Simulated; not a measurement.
# Sr2InTaO6, PBE: a self-consistent calculation at fixed positions

Program: an electronic-structure code (development build), plane waves with its own PAW datasets. The cell is strained, with displaced atoms. It was generated, and needn't be a real material.

## Input

Lengths are in Å, energies in eV and positions fractional. Keys for the starting density, mixing and convergence are left out.

```yaml
crystal:
  lattice:
    - [-2.891725, 2.879606, 4.098059]
    - [2.927183, -2.880569, 4.132998]
    - [2.910718, 2.899563, -4.098711]
  atoms:
    - { symbol: Sr, position: [0.238374, 0.741662, 0.505875] }
    - { symbol: Sr, position: [0.748176, 0.23247, 0.479275] }
    - { symbol: In, position: [0.992867, 0.984759, 0.979458] }
    - { symbol: Ta, position: [0.498244, 0.48921, 0.986273] }
    - { symbol: O, position: [0.248627, 0.297022, 0.060089] }
    - { symbol: O, position: [0.758348, 0.711599, 0.976536] }
    - { symbol: O, position: [0.191727, 0.223831, 0.486678] }
    - { symbol: O, position: [0.273411, 0.763325, 0.973057] }
    - { symbol: O, position: [0.810903, 0.772035, 0.510375] }
    - { symbol: O, position: [0.742186, 0.24238, 0.050257] }
kpoints:
  mp_grid: { grid: [4, 4, 5], shift: [0.0, 0.0, 0.5] }
magnetization:
  spin_polarized: false
scf:
  occupations: { method: fermi_dirac }
  lower_state_search: "off"
hamiltonian:
  pseudopotentials: { kind: paw }
  xc: pbe
basis:
  ecutwfc: 420
```

## Result

- Free energy: -26033.3197 eV per cell, -2603.3320 eV per atom (its zero depends on the PAW datasets)
- Energy extrapolated to zero smearing: -26033.3197 eV per cell
- Valence electrons: 82
- k-points at the start of the run: 42
- Spin: not polarised

Electrons near each atom are the smooth valence density's integral over a sphere (radii in Å: Sr 1.40, In 1.40, Ta 1.40, O 0.95). The spheres may overlap, only waves up to 11 Å⁻¹ are summed, and the values aren't ionic charges.

| Atom | Electrons |
|---|---|
| Sr 1 | 8.04 |
| Sr 2 | 8.03 |
| In 3 | 12.12 |
| Ta 4 | 11.31 |
| O 5 | 5.69 |
| O 6 | 5.71 |
| O 7 | 5.69 |
| O 8 | 5.72 |
| O 9 | 5.73 |
| O 10 | 5.71 |

Long-wave Fourier components of the smooth valence density, as the integral over the cell of the density times exp(-iG·r), in electrons:

| h k l | d, Å | Re | Im |
|---|---|---|---|
| 0 1 0 | 4.785 | 0.51 | 0.45 |
| 1 0 -1 | 4.739 | -4.70 | 0.08 |
| 0 1 -1 | 4.730 | 3.87 | -0.01 |
| 1 0 0 | 4.729 | 4.41 | 0.35 |
| 0 0 1 | 4.120 | 15.0 | -0.69 |
| 1 1 -1 | 4.115 | 13.9 | -1.63 |
| 1 -1 0 | 4.094 | 15.1 | -0.30 |
| 1 1 0 | 2.922 | 14.8 | 2.46 |
| 1 -1 -1 | 2.919 | 12.2 | -2.16 |
| 0 2 -1 | 2.913 | 14.2 | 1.11 |
| 1 1 -2 | 2.902 | 12.6 | -2.05 |
| 2 0 -1 | 2.892 | 12.7 | -0.95 |
| 1 -1 1 | 2.889 | 13.9 | 0.88 |
| 0 1 1 | 2.496 | -6.70 | 1.17 |

This state isn't known to be the ground state.
